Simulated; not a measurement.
# IrLiGa2, BLYP: a self-consistent calculation at fixed positions

Program: an electronic-structure code (development build), plane waves with its own PAW datasets. The cell is strained, with displaced atoms. It was generated, and needn't be a real material.

## Input

Lengths are in Å, energies in eV and positions fractional. Keys for the starting density, mixing and convergence are left out.

```yaml
crystal:
  lattice:
    - [-0.001646, 2.995778, 2.997567]
    - [3.000511, -0.001552, 2.997473]
    - [2.99547, 2.990642, 0.003489]
  atoms:
    - { symbol: Ir, position: [0.002539, 0.98956, 0.00018] }
    - { symbol: Li, position: [0.495469, 0.502792, 0.50583] }
    - { symbol: Ga, position: [0.251825, 0.245257, 0.256092] }
    - { symbol: Ga, position: [0.762082, 0.750642, 0.747094] }
kpoints:
  mp_grid: { grid: [5, 5, 5], shift: [0.5, 0.5, 0.5] }
magnetization:
  spin_polarized: false
scf:
  occupations: { method: gaussian, width: 0.0982 }
  lower_state_search: "off"
hamiltonian:
  pseudopotentials: { kind: paw }
  xc: blyp
basis:
  ecutwfc: 420
```

## Result

- Free energy: -19752.9835 eV per cell, -4938.2459 eV per atom (its zero depends on the PAW datasets)
- Energy extrapolated to zero smearing: -19752.9797 eV per cell
- Valence electrons: 46
- k-points at the start of the run: 63
- Spin: not polarised

Electrons near each atom are the smooth valence density's integral over a sphere (radii in Å: Ir 1.40, Li 1.40, Ga 1.40). The spheres may overlap, only waves up to 11 Å⁻¹ are summed, and the values aren't ionic charges.

| Atom | Electrons |
|---|---|
| Ir 1 | 16.31 |
| Li 2 | 3.23 |
| Ga 3 | 12.38 |
| Ga 4 | 12.38 |

Long-wave Fourier components of the smooth valence density, as its integral over the cell times exp(-iG·r), in electrons:

| h k l | d, Å | Re | Im |
|---|---|---|---|
| 1 0 0 | 3.462 | 9.98 | -0.27 |
| 0 1 0 | 3.462 | 9.65 | 0.80 |
| 1 1 1 | 3.460 | 8.91 | 0.63 |
| 0 0 1 | 3.454 | 8.78 | 0.07 |
| 0 1 1 | 2.999 | -6.33 | 0.49 |
| 1 1 0 | 2.996 | -6.29 | 1.09 |
| 1 0 1 | 2.994 | -6.28 | 0.80 |
| 1 -1 0 | 2.121 | 22.2 | -1.26 |
| 1 2 1 | 2.121 | 22.2 | 0.24 |
| 2 1 1 | 2.119 | 22.2 | -1.02 |
| 1 0 -1 | 2.118 | 22.2 | -0.48 |
| 0 1 -1 | 2.116 | 22.2 | 0.77 |
| 1 1 2 | 2.116 | 22.2 | -0.54 |
| 0 2 1 | 1.809 | 3.09 | 0.70 |

This state isn't known to be the ground state.
